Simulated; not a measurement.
# Se6P2Rh2, a composed functional: a self-consistent calculation at fixed positions

Program: an electronic-structure code (development build), plane waves with its own PAW datasets. The cell is a known structure type with other elements put in, at an estimated volume. It was generated, and needn't be a real material.

## Input

Lengths are in Å, energies in eV and positions fractional. Keys for the starting density, mixing and convergence are left out.

```yaml
crystal:
  lattice:
    - [0.0, 6.83706953, 0.0]
    - [3.93439073, -3.41853477, 4.473559]
    - [3.93439073, 3.41853477, -4.473559]
  atoms:
    - { symbol: Se, position: [0.5, 0.3051, 0.3051] }
    - { symbol: Se, position: [0.5, 0.6949, 0.6949] }
    - { symbol: P, position: [0.3372, 0.3372, 0.6628] }
    - { symbol: P, position: [0.6628, 0.6628, 0.3372] }
    - { symbol: Rh, position: [0.0, 0.7351, 0.7351] }
    - { symbol: Rh, position: [0.0, 0.2649, 0.2649] }
    - { symbol: Se, position: [0.4647, 0.222, 0.778] }
    - { symbol: Se, position: [0.9793, 0.222, 0.778] }
    - { symbol: Se, position: [0.5353, 0.778, 0.222] }
    - { symbol: Se, position: [0.0207, 0.778, 0.222] }
kpoints:
  mp_grid: { grid: [4, 3, 3], shift: [0.0, 0.5, 0.5] }
magnetization:
  spin_polarized: false
scf:
  occupations: { method: fermi_dirac, width: 0.0328 }
  lower_state_search: "off"
hamiltonian:
  pseudopotentials: { kind: paw }
  xc: { exchange: r2scan, correlation: pbe }
basis:
  ecutwfc: 500
```

## Result

- Free energy: -47203.6988 eV per cell, -4720.3699 eV per atom (its zero depends on the PAW datasets)
- Energy extrapolated to zero smearing: -47203.6664 eV per cell
- Valence electrons: 140
- k-points at the start of the run: 14
- Spin: not polarised

Electrons near each atom are the smooth valence density's integral over a sphere (radii in Å: Se 1.40, P 1.39, Rh 1.40). The spheres may overlap, only waves up to 11 Å⁻¹ are summed, and the values aren't ionic charges.

| Atom | Electrons |
|---|---|
| Se 1 | 15.47 |
| Se 2 | 15.47 |
| P 3 | 6.30 |
| P 4 | 6.30 |
| Rh 5 | 15.61 |
| Rh 6 | 15.61 |
| Se 7 | 15.32 |
| Se 8 | 15.32 |
| Se 9 | 15.32 |
| Se 10 | 15.32 |

Long-wave Fourier components of the smooth valence density, as its integral over the cell times exp(-iG·r), in electrons:

| h k l | d, Å | Re | Im |
|---|---|---|---|
| 0 1 0 | 5.909 | -6.34 | 0.00 |
| 0 0 1 | 5.909 | -6.34 | 0.00 |
| 1 -1 1 | 5.433 | -1.88 | 0.00 |
| 1 0 0 | 5.433 | -1.88 | 0.00 |
| 1 -1 0 | 5.161 | 16.1 | 0.00 |
| 1 0 1 | 5.161 | 16.1 | 0.00 |
| 0 1 -1 | 4.474 | 1.12 | 0.00 |
| 0 1 1 | 3.934 | 11.0 | 0.00 |
| 2 -1 1 | 3.418 | 4.04 | 0.00 |
| 1 -2 1 | 3.380 | 1.81 | 0.00 |
| 1 1 0 | 3.380 | 1.80 | 0.00 |
| 1 -1 2 | 3.380 | 1.81 | 0.00 |
| 1 0 -1 | 3.380 | 1.80 | 0.00 |
| 1 -2 0 | 3.187 | -6.28 | 0.00 |

This state isn't known to be the ground state.
